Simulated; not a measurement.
# S2KCr, r2SCAN: a self-consistent calculation at fixed positions

Program: an electronic-structure code (development build), plane waves with its own PAW datasets. The cell is strained, with displaced atoms. It was generated, and needn't be a real material.

## Input

Lengths are in Å, energies in eV and positions fractional. Keys for the starting density, mixing and convergence are left out.

```yaml
crystal:
  lattice:
    - [3.581149, 0.084463, -0.03675]
    - [-1.717427, 2.973511, 0.086945]
    - [-0.12041, -1.856134, 7.176863]
  atoms:
    - { symbol: S, position: [0.399228, 0.488704, 0.84349] }
    - { symbol: S, position: [0.771955, 0.433883, 0.136085] }
    - { symbol: K, position: [0.474789, 0.00564, 0.508962] }
    - { symbol: Cr, position: [0.003399, 0.939804, 0.988966] }
kpoints:
  mp_grid: { grid: [6, 6, 3], shift: [0.5, 0.0, 0.0] }
magnetization:
  spin_polarized: true
scf:
  occupations: { method: fermi_dirac, width: 0.0982 }
hamiltonian:
  pseudopotentials: { kind: paw }
  xc: r2scan
basis:
  ecutwfc: 500
```

## Result

- Free energy: -6739.5214 eV per cell, -1684.8804 eV per atom (its zero depends on the PAW datasets)
- Energy extrapolated to zero smearing: -6739.5210 eV per cell
- Valence electrons: 35
- k-points at the start of the run: 54
- Spin: collinear
- Total spin moment of the cell: about 3.0 μB

Electrons near each atom are the smooth valence density's integral over a sphere (radii in Å: S 1.32, K 1.40, Cr 1.40). The spheres may overlap, only waves up to 11 Å⁻¹ are summed, and the values aren't ionic charges. The spin moments are the program's own, from other spheres that don't overlap.

| Atom | Electrons | Spin moment, μB |
|---|---|---|
| S 1 | 5.76 | 0.00 |
| S 2 | 5.69 | -0.03 |
| K 3 | 7.88 | 0.01 |
| Cr 4 | 14.14 | 2.38 |

Long-wave Fourier components of the smooth valence density, as the integral over the cell of the density times exp(-iG·r), in electrons:

| h k l | d, Å | Re | Im |
|---|---|---|---|
| 0 0 1 | 7.216 | 11.4 | 1.75 |
| 0 0 2 | 3.608 | 14.0 | 0.54 |
| 1 0 0 | 3.112 | 2.52 | 0.08 |
| 1 0 -1 | 3.015 | 10.0 | 3.30 |
| 1 -1 0 | 3.000 | 4.55 | -5.47 |
| 0 1 -1 | 2.964 | 1.50 | 2.33 |
| 0 1 0 | 2.935 | 8.55 | 2.05 |
| 1 -1 1 | 2.872 | 11.0 | -0.16 |
| 1 0 1 | 2.723 | 15.4 | -0.15 |
| 1 -1 -1 | 2.679 | 14.8 | -5.76 |
| 0 1 -2 | 2.582 | 14.2 | 2.53 |
| 1 0 -2 | 2.538 | 1.87 | -0.56 |
| 0 1 1 | 2.526 | 0.72 | 3.16 |
| 1 -1 2 | 2.427 | 1.10 | -0.33 |

This state isn't known to be the ground state.
